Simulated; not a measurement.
# Zr2Br2Cl, a composed functional: a self-consistent calculation at fixed positions

Program: an electronic-structure code (development build), plane waves with its own PAW datasets. The cell is a crystal's, with a point defect. It was generated, and needn't be a real material.

## Input

Lengths are in Å, energies in eV and positions fractional. Keys for the starting density, mixing and convergence are left out.

```yaml
crystal:
  lattice:
    - [3.781067, 0.03449, -0.042936]
    - [-1.860664, 3.251265, 0.012282]
    - [-1.995263, 1.043926, 10.261158]
  atoms:
    - { symbol: Zr, position: [0.213097, 0.824737, 0.620042] }
    - { symbol: Zr, position: [0.793721, 0.304354, 0.359422] }
    - { symbol: Br, position: [0.392583, 0.612028, 0.170209] }
    - { symbol: Br, position: [0.598007, 0.450683, 0.807811] }
    - { symbol: Cl, position: [0.165734, 0.045731, 0.997271] }
kpoints:
  mp_grid: { grid: [6, 6, 2], shift: [0.5, 0.5, 0.5] }
magnetization:
  spin_polarized: false
scf:
  occupations: { method: fermi_dirac }
  lower_state_search: "off"
hamiltonian:
  pseudopotentials: { kind: paw }
  xc: { exchange: { rpbe: 0.35, rpw86: 0.65 }, correlation: pbe }
basis:
  ecutwfc: 420
```

## Result

- Free energy: -15131.3406 eV per cell, -3026.2681 eV per atom (its zero depends on the PAW datasets)
- Energy extrapolated to zero smearing: -15131.2807 eV per cell
- Valence electrons: 45
- k-points at the start of the run: 36
- Spin: not polarised

Electrons near each atom are the smooth valence density's integral over a sphere (radii in Å: Zr 1.40, Br 1.40, Cl 1.28). The spheres may overlap, only waves up to 11 Å⁻¹ are summed, and the values aren't ionic charges.

| Atom | Electrons |
|---|---|
| Zr 1 | 9.70 |
| Zr 2 | 9.72 |
| Br 3 | 6.12 |
| Br 4 | 6.08 |
| Cl 5 | 6.28 |

Long-wave Fourier components of the smooth valence density, as its integral over the cell times exp(-iG·r), in electrons:

| h k l | d, Å | Re | Im |
|---|---|---|---|
| 0 0 1 | 10.241 | -3.11 | -0.49 |
| 0 0 2 | 5.120 | -1.94 | -0.84 |
| 0 0 3 | 3.414 | 7.69 | 0.83 |
| 1 0 0 | 3.272 | 0.01 | -3.59 |
| 0 1 0 | 3.252 | -1.00 | -0.35 |
| 1 0 -1 | 3.240 | -7.72 | -2.52 |
| 1 -1 -1 | 3.234 | 3.73 | -1.66 |
| 0 1 1 | 3.193 | -4.85 | 2.13 |
| 1 -1 0 | 3.166 | -5.55 | -6.42 |
| 0 1 -1 | 3.013 | 6.14 | -3.49 |
| 1 -1 -2 | 3.009 | 1.23 | -1.87 |
| 1 0 1 | 3.006 | 3.11 | -3.20 |
| 1 0 -2 | 2.933 | 17.5 | -5.19 |
| 0 1 2 | 2.879 | 18.6 | -4.10 |

This state isn't known to be the ground state.
